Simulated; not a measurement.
# BiCsS2, r2SCAN: a self-consistent calculation at fixed positions

Program: an electronic-structure code (development build), plane waves with its own PAW datasets. The cell is a known structure type with other elements put in, then strained and with its atoms displaced. It was generated, and needn't be a real material.

## Input

Lengths are in Å, energies in eV and positions fractional. Keys for the starting density, mixing and convergence are left out.

```yaml
crystal:
  lattice:
    - [2.121743, 3.687797, -0.018189]
    - [-2.207053, 3.73705, 0.002706]
    - [-0.008829, -2.490891, 7.672265]
  atoms:
    - { symbol: Bi, position: [0.973105, 0.012185, 0.985376] }
    - { symbol: Cs, position: [0.510519, 0.511684, 0.500135] }
    - { symbol: S, position: [0.756474, 0.73302, 0.219756] }
    - { symbol: S, position: [0.280427, 0.28768, 0.790519] }
kpoints:
  mp_grid: { grid: [5, 5, 3], shift: [0.0, 0.0, 0.5] }
magnetization:
  spin_polarized: false
scf:
  occupations: { method: fermi_dirac, width: 0.0568 }
  lower_state_search: "off"
hamiltonian:
  pseudopotentials: { kind: paw }
  xc: r2scan
basis:
  ecutwfc: 500
```

## Result

- Free energy: -19911.7781 eV per cell, -4977.9445 eV per atom (its zero depends on the PAW datasets)
- Energy extrapolated to zero smearing: -19911.7781 eV per cell
- Valence electrons: 36
- k-points at the start of the run: 38
- Spin: not polarised

Electrons near each atom are the smooth valence density's integral over a sphere (radii in Å: Bi 1.40, Cs 1.40, S 1.32). The spheres may overlap, only waves up to 11 Å⁻¹ are summed, and the values aren't ionic charges.

| Atom | Electrons |
|---|---|
| Bi 1 | 12.50 |
| Cs 2 | 6.73 |
| S 3 | 5.20 |
| S 4 | 5.26 |

Long-wave Fourier components of the smooth valence density, as the integral over the cell of the density times exp(-iG·r), in electrons:

| h k l | d, Å | Re | Im |
|---|---|---|---|
| 0 0 1 | 7.667 | 8.17 | 1.08 |
| 0 0 2 | 3.833 | 7.20 | 2.15 |
| 0 1 0 | 3.731 | 3.91 | -0.33 |
| 1 1 -1 | 3.667 | 5.36 | 0.54 |
| 1 0 0 | 3.649 | 4.48 | 1.85 |
| 0 1 -1 | 3.581 | 6.20 | -1.60 |
| 1 0 -1 | 3.535 | 6.34 | 1.00 |
| 1 1 0 | 3.528 | 6.51 | 1.45 |
| 0 1 1 | 3.166 | 16.9 | -0.65 |
| 1 1 -2 | 3.125 | 16.9 | -1.85 |
| 1 0 1 | 3.098 | 16.3 | 1.03 |
| 0 1 -2 | 2.910 | 3.19 | -1.75 |
| 1 0 -2 | 2.899 | 3.01 | 0.15 |
| 1 1 1 | 2.882 | 2.52 | 2.23 |

This state isn't known to be the ground state.
